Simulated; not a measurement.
# Li4H4Ga4Mn2Co2, a composed functional: a self-consistent calculation at fixed positions

Program: an electronic-structure code (development build), plane waves with its own PAW datasets. The cell is a stack of two films. It was generated, and needn't be a real material.

## Input

Lengths are in Å, energies in eV and positions fractional. Keys for the starting density, mixing and convergence are left out.

```yaml
crystal:
  lattice:
    - [3.624879, 0.053789, -0.091947]
    - [1.859022, 3.006949, -0.068008]
    - [-0.435922, -0.120625, 16.884329]
  atoms:
    - { symbol: Li, position: [0.240345, 0.526222, 0.027195] }
    - { symbol: Li, position: [0.601885, 0.870715, 0.117428] }
    - { symbol: Li, position: [0.917678, 0.206131, 0.213734] }
    - { symbol: Li, position: [0.235581, 0.546335, 0.313746] }
    - { symbol: H, position: [0.899254, 0.214304, 0.078032] }
    - { symbol: H, position: [0.245351, 0.553238, 0.162317] }
    - { symbol: H, position: [0.584738, 0.881894, 0.262595] }
    - { symbol: H, position: [0.923755, 0.188551, 0.35655] }
    - { symbol: Ga, position: [0.425663, 0.434388, 0.654007] }
    - { symbol: Ga, position: [0.759325, 0.735151, 0.931827] }
    - { symbol: Ga, position: [0.763869, 0.74397, 0.50962] }
    - { symbol: Ga, position: [0.092944, 0.071026, 0.786028] }
    - { symbol: Mn, position: [0.424233, 0.414479, 0.439218] }
    - { symbol: Mn, position: [0.736477, 0.757, 0.717515] }
    - { symbol: Co, position: [0.064699, 0.101618, 0.58181] }
    - { symbol: Co, position: [0.420959, 0.425514, 0.862036] }
kpoints:
  mp_grid: { grid: [6, 6, 1], shift: [0.0, 0.0, 0.0] }
magnetization:
  spin_polarized: false
scf:
  occupations: { method: fermi_dirac }
  lower_state_search: "off"
hamiltonian:
  pseudopotentials: { kind: paw }
  xc: { exchange: { b88: 0.33, rpbe: 0.67 }, correlation: lyp }
basis:
  ecutwfc: 420
```

## Result

- Free energy: -34114.5661 eV per cell, -2132.1604 eV per atom (its zero depends on the PAW datasets)
- Energy extrapolated to zero smearing: -34114.3402 eV per cell
- Valence electrons: 132
- k-points at the start of the run: 20
- Spin: not polarised

Electrons near each atom are the smooth valence density's integral over a sphere (radii in Å: Li 1.40, H 0.66, Ga 1.40, Mn 1.40, Co 1.39). The spheres may overlap, only waves up to 11 Å⁻¹ are summed, and the values aren't ionic charges.

| Atom | Electrons |
|---|---|
| Li 1 | 2.92 |
| Li 2 | 2.69 |
| Li 3 | 2.64 |
| Li 4 | 2.83 |
| H 5 | 0.64 |
| H 6 | 0.66 |
| H 7 | 0.65 |
| H 8 | 0.60 |
| Ga 9 | 12.74 |
| Ga 10 | 12.23 |
| Ga 11 | 12.61 |
| Ga 12 | 12.61 |
| Mn 13 | 14.43 |
| Mn 14 | 15.05 |
| Co 15 | 16.94 |
| Co 16 | 16.92 |

Long-wave Fourier components of the smooth valence density, as its integral over the cell times exp(-iG·r), in electrons:

| h k l | d, Å | Re | Im |
|---|---|---|---|
| 0 0 1 | 16.867 | -20.8 | 48.1 |
| 0 0 2 | 8.433 | 5.20 | 4.57 |
| 0 0 3 | 5.622 | -14.0 | 6.41 |
| 0 0 4 | 4.217 | -3.99 | 7.57 |
| 0 0 5 | 3.373 | -7.41 | -4.46 |
| 1 1 0 | 3.136 | 1.64 | 9.13 |
| 1 1 -1 | 3.111 | -9.63 | 1.80 |
| 1 1 1 | 3.055 | -2.43 | 3.35 |
| 1 0 0 | 3.053 | -8.01 | 2.50 |
| 1 0 -1 | 3.024 | -1.81 | 2.86 |
| 1 1 -2 | 2.989 | 10.4 | 3.84 |
| 1 0 1 | 2.986 | -4.06 | 2.69 |
| 0 1 0 | 2.979 | -12.5 | 2.24 |
| 0 1 -1 | 2.940 | -0.35 | 5.25 |

This state isn't known to be the ground state.
